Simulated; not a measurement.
# AuI, PBE with spin-orbit coupling: a self-consistent calculation at fixed positions

Program: an electronic-structure code (development build), plane waves with its own PAW datasets. The cell is a known structure type with other elements put in, then strained and with its atoms displaced. It was generated, and needn't be a real material.

## Input

Lengths are in Å, energies in eV and positions fractional. Keys for the starting density, mixing and convergence are left out.

```yaml
crystal:
  lattice:
    - [3.946926, 0.010457, -0.021922]
    - [0.010457, 3.963454, -0.008428]
    - [-0.021922, -0.008428, 3.975183]
  atoms:
    - { symbol: Au, position: [0.100611, 0.018455, 0.926903] }
    - { symbol: I, position: [0.44681, 0.516978, 0.418565] }
kpoints:
  mp_grid: { grid: [5, 5, 5], shift: [0.0, 0.5, 0.5] }
magnetization:
  noncollinear: true
  spin_orbit: true
scf:
  occupations: { method: fermi_dirac }
hamiltonian:
  pseudopotentials: { kind: paw_fr }
  xc: pbe
basis:
  ecutwfc: 420
```

## Result

- Free energy: -20701.6123 eV per cell, -10350.8061 eV per atom (its zero depends on the PAW datasets)
- Energy extrapolated to zero smearing: -20701.5941 eV per cell
- Valence electrons: 36
- k-points at the start of the run: 63
- Spin: spinor wavefunctions, with every site's spin moment under 0.01 μB

Electrons near each atom are the smooth valence density's integral over a sphere (radii in Å: Au 1.40, I 1.40). The spheres may overlap, only waves up to 11 Å⁻¹ are summed, and the values aren't ionic charges.

| Atom | Electrons |
|---|---|
| Au 1 | 17.53 |
| I 2 | 14.99 |

Long-wave Fourier components of the smooth valence density, as its integral over the cell times exp(-iG·r), in electrons:

| h k l | d, Å | Re | Im |
|---|---|---|---|
| 0 0 1 | 3.975 | 2.01 | 0.27 |
| 0 1 0 | 3.963 | 1.88 | -0.33 |
| 1 0 0 | 3.947 | -0.14 | -12.4 |
| 1 0 -1 | 2.816 | 14.4 | -11.5 |
| 0 1 -1 | 2.812 | 17.0 | -11.5 |
| 1 1 0 | 2.804 | 17.3 | -5.37 |
| 0 1 1 | 2.801 | 19.1 | 7.44 |
| 1 -1 0 | 2.789 | 18.0 | -1.41 |
| 1 0 1 | 2.785 | 17.0 | 5.13 |
| 1 1 -1 | 2.303 | -4.28 | -6.06 |
| 1 -1 -1 | 2.288 | -2.75 | -6.68 |
| 1 1 1 | 2.280 | 2.68 | -7.62 |
| 1 -1 1 | 2.278 | 4.24 | -6.71 |
| 0 0 2 | 1.988 | 7.63 | 11.1 |

This state isn't known to be the ground state.
